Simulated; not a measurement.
# Rh3LaSi2, a composed functional: a self-consistent calculation at fixed positions

Program: an electronic-structure code (development build), plane waves with its own PAW datasets. The cell is a known structure type with other elements put in, at an estimated volume. It was generated, and needn't be a real material.

## Input

Lengths are in Å, energies in eV and positions fractional. Keys for the starting density, mixing and convergence are left out.

```yaml
crystal:
  lattice:
    - [5.54787, 0.0, 0.0]
    - [-2.773935, 4.8046, 0.0]
    - [0.0, 0.0, 3.877969]
  atoms:
    - { symbol: Rh, position: [0.5, 0.0, 0.5] }
    - { symbol: Rh, position: [0.5, 0.5, 0.5] }
    - { symbol: Rh, position: [0.0, 0.5, 0.5] }
    - { symbol: La, position: [0.0, 0.0, 0.0] }
    - { symbol: Si, position: [0.3333, 0.6667, 0.0] }
    - { symbol: Si, position: [0.6666, 0.3333, 0.0] }
kpoints:
  mp_grid: { grid: [4, 4, 5], shift: [0.0, 0.0, 0.5] }
magnetization:
  spin_polarized: false
scf:
  occupations: { method: fermi_dirac }
  lower_state_search: "off"
hamiltonian:
  pseudopotentials: { kind: paw }
  xc: { exchange: { slater: 0.34, rpbe: 0.66 }, correlation: vwn5 }
basis:
  ecutwfc: 420
```

## Result

- Free energy: -26720.0187 eV per cell, -4453.3365 eV per atom (its zero depends on the PAW datasets)
- Energy extrapolated to zero smearing: -26719.9535 eV per cell
- Valence electrons: 70
- k-points at the start of the run: 21
- Spin: not polarised

Electrons near each atom are the smooth valence density's integral over a sphere (radii in Å: Rh 1.40, La 1.40, Si 1.40). The spheres may overlap, only waves up to 11 Å⁻¹ are summed, and the values aren't ionic charges.

| Atom | Electrons |
|---|---|
| Rh 1 | 16.46 |
| Rh 2 | 16.46 |
| Rh 3 | 16.46 |
| La 4 | 8.22 |
| Si 5 | 3.66 |
| Si 6 | 3.66 |

Long-wave Fourier components of the smooth valence density, as its integral over the cell times exp(-iG·r), in electrons:

| h k l | d, Å | Re | Im |
|---|---|---|---|
| 0 1 0 | 4.805 | -9.43 | 0.00 |
| 1 0 0 | 4.805 | -9.43 | 0.00 |
| 1 -1 0 | 4.805 | -9.43 | 0.00 |
| 0 0 1 | 3.878 | -28.9 | 0.00 |
| 0 1 1 | 3.018 | 13.7 | 0.00 |
| 0 1 -1 | 3.018 | 13.7 | 0.00 |
| 1 0 1 | 3.018 | 13.7 | 0.00 |
| 1 0 -1 | 3.018 | 13.7 | 0.00 |
| 1 -1 1 | 3.018 | 13.7 | 0.00 |
| 1 -1 -1 | 3.018 | 13.7 | 0.00 |
| 1 1 0 | 2.774 | -5.06 | 0.00 |
| 1 -2 0 | 2.774 | -5.06 | 0.00 |
| 2 -1 0 | 2.774 | -5.06 | 0.00 |
| 0 2 0 | 2.402 | 27.7 | 0.00 |

This state isn't known to be the ground state.
